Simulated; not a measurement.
# Be4Eu2, a composed functional: a self-consistent calculation at fixed positions

Program: an electronic-structure code (development build), plane waves with its own PAW datasets. The cell is a known structure type with other elements put in, then strained and with its atoms displaced. It was generated, and needn't be a real material.

## Input

Lengths are in Å, energies in eV and positions fractional. Keys for the starting density, mixing and convergence are left out.

```yaml
crystal:
  lattice:
    - [0.101073, 3.492977, 3.572523]
    - [4.024741, -0.08708, 3.760676]
    - [3.989484, 3.645873, -0.051823]
  atoms:
    - { symbol: Be, position: [0.66611, 0.583717, 0.627895] }
    - { symbol: Be, position: [0.124343, 0.689812, 0.511004] }
    - { symbol: Be, position: [0.566765, 0.626513, 0.162118] }
    - { symbol: Be, position: [0.586003, 0.097998, 0.697198] }
    - { symbol: Eu, position: [0.00862, 0.963716, 0.951855], spin: 7.0 }
    - { symbol: Eu, position: [0.262865, 0.226052, 0.268459], spin: 7.0 }
kpoints:
  mp_grid: { grid: [3, 2, 3], shift: [0, 0, 0] }
magnetization:
  spin_polarized: true
scf:
  occupations: { method: fermi_dirac }
hamiltonian:
  pseudopotentials: { kind: paw }
  xc:
    exchange: pbe
    correlation: pbe
    exx: { coeff: 0.221, omega: 0.171 }
basis:
  ecutwfc: 420
```

## Result

The hybrid ran on the mesh above. Its free energy and density were then corrected to a 4×4×4 mesh, by adding the change that a PBE run showed between the two meshes.

- Free energy: -17904.5212 eV per cell, -2984.0869 eV per atom (its zero depends on the PAW datasets)
- Valence electrons: 42
- k-points at the start of the run: 10
- Spin: collinear
- Total spin moment of the cell: about 14.5 μB

Electrons near each atom are the smooth valence density's integral over a sphere (radii in Å: Be 1.31, Eu 1.40). The spheres may overlap, only waves up to 11 Å⁻¹ are summed, and the values aren't ionic charges. The spin moments are the program's own, from other spheres that don't overlap.

| Atom | Electrons | Spin moment, μB |
|---|---|---|
| Be 1 | 1.59 | 0.00 |
| Be 2 | 1.70 | 0.01 |
| Be 3 | 1.67 | 0.00 |
| Be 4 | 1.61 | 0.08 |
| Eu 5 | 15.04 | 6.76 |
| Eu 6 | 14.98 | 6.81 |

Long-wave Fourier components of the smooth valence density, as its integral over the cell times exp(-iG·r), in electrons:

| h k l | d, Å | Re | Im |
|---|---|---|---|
| 0 1 0 | 4.448 | 13.0 | -7.83 |
| 0 0 1 | 4.397 | 8.87 | -7.81 |
| 1 1 1 | 4.296 | 10.5 | 16.4 |
| 1 0 0 | 4.151 | 9.57 | -11.8 |
| 0 1 1 | 3.954 | -0.44 | 5.63 |
| 1 1 0 | 3.685 | 0.20 | 1.07 |
| 1 0 1 | 3.607 | -1.40 | 4.83 |
| 1 2 1 | 2.746 | 15.7 | 6.63 |
| 1 1 2 | 2.691 | 14.6 | 4.91 |
| 0 1 -1 | 2.667 | 16.9 | 1.09 |
| 1 0 -1 | 2.648 | 16.8 | -2.55 |
| 1 -1 0 | 2.640 | 16.5 | -4.53 |
| 2 1 1 | 2.496 | 15.5 | 2.47 |
| 0 2 1 | 2.375 | 4.30 | 13.2 |

This state isn't known to be the ground state.
